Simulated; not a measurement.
# SbNiTb, PBE: a self-consistent calculation at fixed positions

Program: an electronic-structure code (development build), plane waves with its own PAW datasets. The cell matches entry 1537829 of the Crystallography Open Database, at 0.995 times its volume per atom.

## Input

Lengths are in Å, energies in eV and positions fractional. Keys for the starting density, mixing and convergence are left out.

```yaml
crystal:
  lattice:
    - [0.0, 3.158509, 3.158509]
    - [3.158509, 0.0, 3.158509]
    - [3.158509, 3.158509, 0.0]
  atoms:
    - { symbol: Sb, position: [0.0, 0.0, 0.0] }
    - { symbol: Ni, position: [0.25, 0.25, 0.25] }
    - { symbol: Tb, position: [0.5, 0.5, 0.5] }
kpoints:
  mp_grid: { grid: [5, 5, 5], shift: [0.0, 0.0, 0.0] }
magnetization:
  spin_polarized: false
scf:
  occupations: { method: fermi_dirac }
  lower_state_search: "off"
hamiltonian:
  pseudopotentials: { kind: paw }
  xc: pbe
basis:
  ecutwfc: 420
```

## Result

- Free energy: -22265.1942 eV per cell, -7421.7314 eV per atom (its zero depends on the PAW datasets)
- Energy extrapolated to zero smearing: -22264.7792 eV per cell
- Valence electrons: 52
- k-points at the start of the run: 10
- Spin: not polarised

Electrons near each atom are the smooth valence density's integral over a sphere (radii in Å: Sb 1.40, Ni 1.38, Tb 1.40). The spheres may overlap, only waves up to 11 Å⁻¹ are summed, and the values aren't ionic charges.

| Atom | Electrons |
|---|---|
| Sb 1 | 13.28 |
| Ni 2 | 17.76 |
| Tb 3 | 17.03 |

Long-wave Fourier components of the smooth valence density, as its integral over the cell times exp(-iG·r), in electrons:

| h k l | d, Å | Re | Im |
|---|---|---|---|
| 0 0 1 | 3.647 | -3.01 | -14.8 |
| 0 1 0 | 3.647 | -3.01 | -14.8 |
| 1 0 0 | 3.647 | -3.01 | -14.8 |
| 1 1 1 | 3.647 | -3.01 | 14.8 |
| 0 1 1 | 3.159 | 7.38 | 0.00 |
| 1 0 1 | 3.159 | 7.38 | 0.00 |
| 1 1 0 | 3.159 | 7.38 | 0.00 |
| 0 1 -1 | 2.233 | 26.8 | 0.00 |
| 1 0 -1 | 2.233 | 26.8 | 0.00 |
| 1 1 2 | 2.233 | 26.8 | 0.00 |
| 1 -1 0 | 2.233 | 26.8 | 0.00 |
| 1 2 1 | 2.233 | 26.8 | 0.00 |
| 2 1 1 | 2.233 | 26.8 | 0.00 |
| 1 1 -1 | 1.905 | -1.71 | -9.97 |

This state isn't known to be the ground state.
